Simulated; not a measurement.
# Li3CaPb2, RPBE: a self-consistent calculation at fixed positions

Program: an electronic-structure code (development build), plane waves with its own PAW datasets. The cell is a known structure type with other elements put in, at an estimated volume, with no exact symmetry. It was generated, and needn't be a real material.

## Input

Lengths are in Å, energies in eV and positions fractional. Keys for the starting density, mixing and convergence are left out.

```yaml
crystal:
  lattice:
    - [2.31532826, 4.01297411, -0.00177612]
    - [-2.32066457, 4.01605431, -0.00272319]
    - [0.00151332, -0.00415123, 7.40538891]
  atoms:
    - { symbol: Li, position: [0.352585, 0.341462, 0.647634] }
    - { symbol: Li, position: [0.676963, 0.669439, 0.35888] }
    - { symbol: Li, position: [0.008265, 0.996862, 0.520495] }
    - { symbol: Ca, position: [0.057196, 0.944919, 0.053413] }
    - { symbol: Pb, position: [0.272468, 0.353081, 0.287883] }
    - { symbol: Pb, position: [0.728203, 0.610036, 0.750151] }
kpoints:
  mp_grid: { grid: [5, 5, 3], shift: [0.5, 0.0, 0.0] }
magnetization:
  spin_polarized: false
scf:
  occupations: { method: fermi_dirac }
  lower_state_search: "off"
hamiltonian:
  pseudopotentials: { kind: paw }
  xc: rpbe
basis:
  ecutwfc: 420
```

## Result

- Free energy: -26282.0404 eV per cell, -4380.3401 eV per atom (its zero depends on the PAW datasets)
- Energy extrapolated to zero smearing: -26281.9904 eV per cell
- Valence electrons: 47
- k-points at the start of the run: 38
- Spin: not polarised

Electrons near each atom are the smooth valence density's integral over a sphere (radii in Å: Li 1.40, Ca 1.40, Pb 1.40). The spheres may overlap, only waves up to 11 Å⁻¹ are summed, and the values aren't ionic charges.

| Atom | Electrons |
|---|---|
| Li 1 | 2.84 |
| Li 2 | 2.89 |
| Li 3 | 2.62 |
| Ca 4 | 8.40 |
| Pb 5 | 12.20 |
| Pb 6 | 12.08 |

Long-wave Fourier components of the smooth valence density, as its integral over the cell times exp(-iG·r), in electrons:

| h k l | d, Å | Re | Im |
|---|---|---|---|
| 0 0 1 | 7.405 | -0.62 | -2.16 |
| 0 1 0 | 4.017 | -6.90 | 0.90 |
| 1 1 0 | 4.014 | -4.87 | -1.23 |
| 1 0 0 | 4.013 | 3.65 | -2.34 |
| 0 0 2 | 3.703 | -11.1 | -0.33 |
| 0 1 -1 | 3.532 | 15.0 | 6.91 |
| 1 1 -1 | 3.531 | -4.07 | -1.48 |
| 0 1 1 | 3.530 | -2.79 | 0.11 |
| 1 0 -1 | 3.528 | 20.2 | 1.85 |
| 1 1 1 | 3.528 | 17.1 | -1.62 |
| 1 0 1 | 3.528 | -9.90 | -2.10 |
| 0 1 -2 | 2.724 | 14.0 | 7.13 |
| 1 1 -2 | 2.723 | 13.0 | 7.38 |
| 1 0 -2 | 2.721 | 8.61 | 1.50 |

This state isn't known to be the ground state.
